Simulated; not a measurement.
# Ni2C2O6, PBE +U: a self-consistent calculation at fixed positions

Program: an electronic-structure code (development build), plane waves with its own PAW datasets. The cell matches entry 9007712 of the Crystallography Open Database, at 1.042 times its volume per atom.

## Input

Lengths are in Å, energies in eV and positions fractional. Keys for the starting density, mixing and convergence are left out.

```yaml
crystal:
  lattice:
    - [2.33770346, 1.34967056, 4.97952076]
    - [-2.33770346, 1.34967056, 4.97952076]
    - [0.0, -2.69935125, 4.97952076]
  atoms:
    - { symbol: Ni, position: [0.0, 0.0, 0.0], spin: 2.0 }
    - { symbol: Ni, position: [0.5, 0.5, 0.5], spin: -2.0 }
    - { symbol: C, position: [0.25, 0.25, 0.25] }
    - { symbol: C, position: [0.75, 0.75, 0.75] }
    - { symbol: O, position: [0.9701, 0.25, 0.5299] }
    - { symbol: O, position: [0.5299, 0.9701, 0.25] }
    - { symbol: O, position: [0.25, 0.5299, 0.9701] }
    - { symbol: O, position: [0.0299, 0.75, 0.4701] }
    - { symbol: O, position: [0.4701, 0.0299, 0.75] }
    - { symbol: O, position: [0.75, 0.4701, 0.0299] }
kpoints:
  mp_grid: { grid: [5, 5, 5], shift: [0.0, 0.0, 0.0] }
magnetization:
  spin_polarized: true
scf:
  occupations: { method: fermi_dirac }
  lower_state_search: "off"
hamiltonian:
  pseudopotentials: { kind: paw }
  xc: pbe
  hubbard:
    projectors: all-electron-ortho-atomic
    sites: [{ species: Ni, l: d, u: 4.11, j: 0.99 }]
basis:
  ecutwfc: 420
```

## Result

- Free energy: -15581.8049 eV per cell, -1558.1805 eV per atom (its zero depends on the PAW datasets)
- Energy extrapolated to zero smearing: -15581.8049 eV per cell
- Valence electrons: 80
- k-points at the start of the run: 23
- Spin: collinear
- Total spin moment of the cell: about 0.0 μB

Electrons near each atom are the smooth valence density's integral over a sphere (radii in Å: Ni 1.38, C 1.06, O 0.95). The spheres may overlap, only waves up to 11 Å⁻¹ are summed, and the values aren't ionic charges. The spin moments are the program's own, from other spheres that don't overlap.

| Atom | Electrons | Spin moment, μB |
|---|---|---|
| Ni 1 | 17.35 | 1.69 |
| Ni 2 | 17.35 | -1.69 |
| C 3 | 5.66 | 0.00 |
| C 4 | 5.66 | 0.00 |
| O 5 | 5.94 | 0.00 |
| O 6 | 5.94 | 0.00 |
| O 7 | 5.94 | 0.00 |
| O 8 | 5.94 | 0.00 |
| O 9 | 5.94 | 0.00 |
| O 10 | 5.94 | 0.00 |

Long-wave Fourier components of the smooth valence density, as its integral over the cell times exp(-iG·r), in electrons:

| h k l | d, Å | Re | Im |
|---|---|---|---|
| 1 1 0 | 3.560 | 17.9 | 0.00 |
| 0 1 1 | 3.560 | 17.9 | 0.00 |
| 1 0 1 | 3.560 | 17.9 | 0.00 |
| 1 2 1 | 2.745 | 34.5 | 0.00 |
| 1 1 2 | 2.745 | 34.5 | 0.00 |
| 2 1 1 | 2.745 | 34.5 | 0.00 |
| 2 2 2 | 2.490 | -2.05 | 0.00 |
| 0 1 -1 | 2.338 | 16.8 | 0.00 |
| 1 0 -1 | 2.338 | 16.8 | 0.00 |
| 1 -1 0 | 2.338 | 16.8 | 0.00 |
| 1 2 0 | 2.116 | -15.2 | 0.00 |
| 0 2 1 | 2.116 | 15.2 | 0.00 |
| 0 1 2 | 2.116 | -15.2 | 0.00 |
| 1 0 2 | 2.116 | 15.2 | 0.00 |

This state isn't known to be the ground state.
